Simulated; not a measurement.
# RuNaO2, a composed functional: a self-consistent calculation at fixed positions

Program: an electronic-structure code (development build), plane waves with its own PAW datasets. The cell is strained, with displaced atoms. It was generated, and needn't be a real material.

## Input

Lengths are in Å, energies in eV and positions fractional. Keys for the starting density, mixing and convergence are left out.

```yaml
crystal:
  lattice:
    - [1.559201, 2.708319, 0.001389]
    - [-1.470152, 2.656907, -0.000355]
    - [-0.026506, -1.787319, 5.708188]
  atoms:
    - { symbol: Ru, position: [0.543391, 0.50082, 0.527347] }
    - { symbol: Na, position: [0.907411, 0.010238, 0.993179] }
    - { symbol: O, position: [0.184195, 0.32116, 0.705206] }
    - { symbol: O, position: [0.757169, 0.775708, 0.348873] }
kpoints:
  mp_grid: { grid: [7, 7, 3], shift: [0.0, 0.0, 0.0] }
magnetization:
  spin_polarized: false
scf:
  occupations: { method: fermi_dirac, width: 0.0875 }
  lower_state_search: "off"
hamiltonian:
  pseudopotentials: { kind: paw }
  xc: { exchange: r2scan, correlation: pbesol }
basis:
  ecutwfc: 500
```

## Result

- Free energy: -8527.8989 eV per cell, -2131.9747 eV per atom (its zero depends on the PAW datasets)
- Energy extrapolated to zero smearing: -8527.8413 eV per cell
- Valence electrons: 37
- k-points at the start of the run: 74
- Spin: not polarised

Electrons near each atom are the smooth valence density's integral over a sphere (radii in Å: Ru 1.40, Na 1.40, O 0.95). The spheres may overlap, only waves up to 11 Å⁻¹ are summed, and the values aren't ionic charges.

| Atom | Electrons |
|---|---|
| Ru 1 | 15.78 |
| Na 2 | 8.35 |
| O 3 | 5.83 |
| O 4 | 5.78 |

Long-wave Fourier components of the smooth valence density, as the integral over the cell of the density times exp(-iG·r), in electrons:

| h k l | d, Å | Re | Im |
|---|---|---|---|
| 0 0 1 | 5.708 | -10.3 | 3.51 |
| 0 0 2 | 2.854 | 9.83 | -0.67 |
| 1 1 -1 | 2.649 | 0.06 | 3.95 |
| 1 0 0 | 2.644 | -1.10 | 6.09 |
| 0 1 0 | 2.570 | -3.15 | -0.01 |
| 1 1 0 | 2.559 | 5.41 | 1.78 |
| 1 0 -1 | 2.553 | 6.16 | -0.36 |
| 0 1 -1 | 2.488 | 7.51 | 1.55 |
| 1 1 -2 | 2.272 | 17.1 | 3.99 |
| 1 0 1 | 2.270 | 16.7 | 0.45 |
| 0 1 1 | 2.221 | 18.4 | -4.36 |
| 1 1 1 | 2.112 | 2.05 | 4.82 |
| 1 0 -2 | 2.107 | 1.98 | 4.23 |
| 0 1 -2 | 2.072 | 5.04 | -2.69 |

This state isn't known to be the ground state.
